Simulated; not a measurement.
# RhTe2, PBE: a self-consistent calculation at fixed positions

Program: an electronic-structure code (development build), plane waves with its own PAW datasets. The cell matches entry 1538719 of the Crystallography Open Database, at 0.990 times its volume per atom.

## Input

Lengths are in Å, energies in eV and positions fractional. Keys for the starting density, mixing and convergence are left out.

```yaml
crystal:
  lattice:
    - [3.917267, 0.0, 0.0]
    - [-1.958633, 3.392453, 0.0]
    - [0.0, 0.0, 5.424368]
  atoms:
    - { symbol: Rh, position: [0.0, 0.0, 0.0] }
    - { symbol: Te, position: [0.3333, 0.6667, 0.25] }
    - { symbol: Te, position: [0.6667, 0.3333, 0.75] }
kpoints:
  mp_grid: { grid: [5, 5, 4], shift: [0.0, 0.0, 0.5] }
magnetization:
  spin_polarized: false
scf:
  occupations: { method: fermi_dirac }
  lower_state_search: "off"
hamiltonian:
  pseudopotentials: { kind: paw }
  xc: pbe
basis:
  ecutwfc: 420
```

## Result

- Free energy: -20363.9394 eV per cell, -6787.9798 eV per atom (its zero depends on the PAW datasets)
- Energy extrapolated to zero smearing: -20363.9141 eV per cell
- Valence electrons: 49
- k-points at the start of the run: 30
- Spin: not polarised

Electrons near each atom are the smooth valence density's integral over a sphere (radii in Å: Rh 1.40, Te 1.40). The spheres may overlap, only waves up to 11 Å⁻¹ are summed, and the values aren't ionic charges.

| Atom | Electrons |
|---|---|
| Rh 1 | 16.49 |
| Te 2 | 14.12 |
| Te 3 | 14.12 |

Long-wave Fourier components of the smooth valence density, as its integral over the cell times exp(-iG·r), in electrons:

| h k l | d, Å | Re | Im |
|---|---|---|---|
| 0 0 1 | 5.424 | 14.6 | 0.00 |
| 0 1 0 | 3.393 | 1.48 | 0.00 |
| 1 0 0 | 3.393 | 1.48 | 0.00 |
| 1 -1 0 | 3.393 | 1.47 | 0.00 |
| 0 1 1 | 2.876 | 25.9 | 0.00 |
| 0 1 -1 | 2.876 | -5.27 | 0.00 |
| 1 0 1 | 2.876 | -5.27 | 0.00 |
| 1 0 -1 | 2.876 | 25.9 | 0.00 |
| 1 -1 1 | 2.876 | 25.9 | 0.00 |
| 1 -1 -1 | 2.876 | -5.27 | 0.00 |
| 0 0 2 | 2.712 | -7.24 | 0.00 |
| 0 1 2 | 2.118 | 13.6 | 0.00 |
| 0 1 -2 | 2.118 | 13.7 | 0.00 |
| 1 0 2 | 2.118 | 13.7 | 0.00 |

This state isn't known to be the ground state.
